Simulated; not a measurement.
# S6PdTa2, a composed functional: a self-consistent calculation at fixed positions

Program: an electronic-structure code (development build), plane waves with its own PAW datasets. The cell matches entry 4344384 of the Crystallography Open Database, at 1.035 times its volume per atom.

## Input

Lengths are in Å, energies in eV and positions fractional. Keys for the starting density, mixing and convergence are left out.

```yaml
crystal:
  lattice:
    - [0.0, 3.309294, 0.0]
    - [5.960674, -1.654647, 0.0]
    - [-1.590545, 1.654647, -9.088575]
  atoms:
    - { symbol: S, position: [0.01129, 0.78154, 0.75896] }
    - { symbol: S, position: [0.98871, 0.21846, 0.24104] }
    - { symbol: Pd, position: [0.0, 0.0, 0.0] }
    - { symbol: S, position: [0.78096, 0.68914, 0.12722] }
    - { symbol: S, position: [0.21904, 0.31086, 0.87278] }
    - { symbol: Ta, position: [0.31514, 0.92395, 0.29367] }
    - { symbol: Ta, position: [0.68486, 0.07605, 0.70633] }
    - { symbol: S, position: [0.34127, 0.22245, 0.53991] }
    - { symbol: S, position: [0.65873, 0.77755, 0.46009] }
kpoints:
  mp_grid: { grid: [6, 3, 2], shift: [0.0, 0.5, 0.0] }
magnetization:
  spin_polarized: false
scf:
  occupations: { method: fermi_dirac }
  lower_state_search: "off"
hamiltonian:
  pseudopotentials: { kind: paw }
  xc: { exchange: b88, correlation: lda }
total_charge: 1
basis:
  ecutwfc: 420
```

## Result

- Free energy: -32698.4675 eV per cell, -3633.1631 eV per atom (its zero depends on the PAW datasets)
- Energy extrapolated to zero smearing: -32698.4109 eV per cell
- Valence electrons: 79
- k-points at the start of the run: 20
- Spin: not polarised

Electrons near each atom are the smooth valence density's integral over a sphere (radii in Å: S 1.32, Pd 1.40, Ta 1.40). The spheres may overlap, only waves up to 11 Å⁻¹ are summed, and the values aren't ionic charges.

| Atom | Electrons |
|---|---|
| S 1 | 5.35 |
| S 2 | 5.35 |
| Pd 3 | 17.39 |
| S 4 | 5.38 |
| S 5 | 5.38 |
| Ta 6 | 11.12 |
| Ta 7 | 11.12 |
| S 8 | 5.35 |
| S 9 | 5.35 |

Long-wave Fourier components of the smooth valence density, as its integral over the cell times exp(-iG·r), in electrons:

| h k l | d, Å | Re | Im |
|---|---|---|---|
| 0 0 1 | 9.089 | 8.25 | 0.00 |
| 0 1 0 | 5.871 | 34.4 | 0.00 |
| 0 1 -1 | 5.372 | -1.54 | 0.00 |
| 0 1 1 | 4.585 | 14.3 | 0.00 |
| 0 0 2 | 4.544 | -2.29 | 0.00 |
| 0 1 -2 | 3.937 | 2.23 | 0.00 |
| 0 1 2 | 3.327 | -0.12 | 0.00 |
| 1 0 0 | 3.163 | 10.3 | 0.00 |
| 1 -1 1 | 3.163 | 10.3 | 0.00 |
| 1 0 1 | 3.113 | 11.0 | 0.00 |
| 1 -1 0 | 3.113 | 11.0 | 0.00 |
| 0 0 3 | 3.030 | 12.6 | 0.00 |
| 0 2 -1 | 2.946 | 5.09 | 0.00 |
| 0 2 0 | 2.936 | 5.78 | 0.00 |

This state isn't known to be the ground state.
